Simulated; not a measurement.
# Ru2La2Se2Zn2, PBE +U: a self-consistent calculation at fixed positions

Program: an electronic-structure code (development build), plane waves with its own PAW datasets. The cell is a known structure type with other elements put in, at an estimated volume. It was generated, and needn't be a real material.

## Input

Lengths are in Å, energies in eV and positions fractional. Keys for the starting density, mixing and convergence are left out.

```yaml
crystal:
  lattice:
    - [4.256831, 0.0, 0.0]
    - [0.0, 4.256831, 0.0]
    - [0.0, 0.0, 9.207861]
  atoms:
    - { symbol: Ru, position: [0.25, 0.75, 0.5] }
    - { symbol: Ru, position: [0.75, 0.25, 0.5] }
    - { symbol: La, position: [0.25, 0.25, 0.1398] }
    - { symbol: La, position: [0.75, 0.75, 0.8602] }
    - { symbol: Se, position: [0.25, 0.25, 0.6698] }
    - { symbol: Se, position: [0.75, 0.75, 0.3302] }
    - { symbol: Zn, position: [0.25, 0.75, 0.0] }
    - { symbol: Zn, position: [0.75, 0.25, 0.0] }
kpoints:
  mp_grid: { grid: [4, 4, 2], shift: [0.5, 0.5, 0.5] }
magnetization:
  spin_polarized: true
scf:
  occupations: { method: fermi_dirac }
hamiltonian:
  pseudopotentials: { kind: paw }
  xc: pbe
  hubbard:
    projectors: all-electron-ortho-atomic
    sites:
      - { species: Ru, l: d, u_eff: 1.24 }
      - { species: Se, l: p, u_eff: 0.0 }
    v: [{ species: [Ru, Se], l: [d, p], v: 0.51, r_cut: 3.169 }]
basis:
  ecutwfc: 420
```

## Result

- Free energy: -41827.1333 eV per cell, -5228.3917 eV per atom (its zero depends on the PAW datasets)
- Energy extrapolated to zero smearing: -41827.0197 eV per cell
- Valence electrons: 110
- k-points at the start of the run: 3
- Spin: collinear, with every site's spin moment under 0.01 μB

Electrons near each atom are the smooth valence density's integral over a sphere (radii in Å: Ru 1.40, La 1.40, Se 1.40, Zn 1.40). The spheres may overlap, only waves up to 11 Å⁻¹ are summed, and the values aren't ionic charges.

| Atom | Electrons |
|---|---|
| Ru 1 | 14.95 |
| Ru 2 | 14.95 |
| La 3 | 8.67 |
| La 4 | 8.67 |
| Se 5 | 15.01 |
| Se 6 | 15.01 |
| Zn 7 | 12.08 |
| Zn 8 | 12.08 |

Long-wave Fourier components of the smooth valence density, as its integral over the cell times exp(-iG·r), in electrons:

| h k l | d, Å | Re | Im |
|---|---|---|---|
| 0 0 1 | 9.208 | -9.48 | 0.00 |
| 0 0 2 | 4.604 | 29.3 | 0.00 |
| 0 1 1 | 3.864 | 12.9 | 0.00 |
| 0 1 -1 | 3.864 | -12.9 | 0.00 |
| 1 0 1 | 3.864 | 12.9 | 0.00 |
| 1 0 -1 | 3.864 | -12.9 | 0.00 |
| 0 1 2 | 3.126 | -27.2 | 0.00 |
| 0 1 -2 | 3.126 | 27.2 | 0.00 |
| 1 0 2 | 3.126 | -27.2 | 0.00 |
| 1 0 -2 | 3.126 | 27.2 | 0.00 |
| 0 0 3 | 3.069 | 12.1 | 0.00 |
| 1 1 0 | 3.010 | 6.48 | 0.00 |
| 1 -1 0 | 3.010 | -6.48 | 0.00 |
| 1 1 1 | 2.861 | 3.29 | 0.00 |

This state isn't known to be the ground state.
